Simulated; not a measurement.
# Pb2F2Cl2, r2SCAN: a self-consistent calculation at fixed positions

Program: an electronic-structure code (development build), plane waves with its own PAW datasets. The cell is disordered. It was generated, and needn't be a real material.

## Input

Lengths are in Å, energies in eV and positions fractional. Keys for the starting density, mixing and convergence are left out.

```yaml
crystal:
  lattice:
    - [4.480515, 0.664892, -0.351925]
    - [-0.88163, 5.349695, -0.936394]
    - [-0.026798, 0.010478, 4.995338]
  atoms:
    - { symbol: Pb, position: [0.079143, 0.419377, 0.906159] }
    - { symbol: Pb, position: [0.269691, 0.816096, 0.518435] }
    - { symbol: F, position: [0.335364, 0.051123, 0.105936] }
    - { symbol: F, position: [0.686186, 0.531076, 0.300011] }
    - { symbol: Cl, position: [0.760555, 0.137764, 0.407267] }
    - { symbol: Cl, position: [0.806964, 0.911152, 0.905262] }
kpoints:
  mp_grid: { grid: [4, 4, 4], shift: [0.5, 0.5, 0.5] }
magnetization:
  spin_polarized: false
scf:
  occupations: { method: fermi_dirac, width: 0.0234 }
  lower_state_search: "off"
hamiltonian:
  pseudopotentials: { kind: paw }
  xc: r2scan
basis:
  ecutwfc: 500
```

## Result

- Free energy: -27628.8215 eV per cell, -4604.8036 eV per atom (its zero depends on the PAW datasets)
- Energy extrapolated to zero smearing: -27628.8215 eV per cell
- Valence electrons: 56
- k-points at the start of the run: 32
- Spin: not polarised

Electrons near each atom are the smooth valence density's integral over a sphere (radii in Å: Pb 1.40, F 0.96, Cl 1.28). The spheres may overlap, only waves up to 11 Å⁻¹ are summed, and the values aren't ionic charges.

| Atom | Electrons |
|---|---|
| Pb 1 | 11.70 |
| Pb 2 | 11.73 |
| F 3 | 6.68 |
| F 4 | 6.66 |
| Cl 5 | 6.19 |
| Cl 6 | 6.24 |

Long-wave Fourier components of the smooth valence density, as the integral over the cell of the density times exp(-iG·r), in electrons:

| h k l | d, Å | Re | Im |
|---|---|---|---|
| 0 1 0 | 5.424 | 3.23 | 2.70 |
| 0 0 1 | 4.908 | 1.30 | -3.09 |
| 1 0 0 | 4.527 | 4.08 | -4.23 |
| 0 1 -1 | 3.988 | -1.27 | -7.70 |
| 1 -1 0 | 3.504 | -10.2 | -0.44 |
| 1 0 -1 | 3.476 | 1.18 | -9.87 |
| 1 1 0 | 3.447 | -1.89 | -7.41 |
| 0 1 1 | 3.368 | -4.18 | -9.23 |
| 1 0 1 | 3.196 | 10.9 | 7.16 |
| 1 1 -1 | 3.079 | -11.7 | 7.73 |
| 1 -1 1 | 2.913 | -4.60 | 1.53 |
| 1 -1 -1 | 2.795 | 16.0 | 6.22 |
| 0 2 0 | 2.712 | 8.69 | 5.19 |
| 1 1 1 | 2.618 | -23.7 | -0.04 |

This state isn't known to be the ground state.
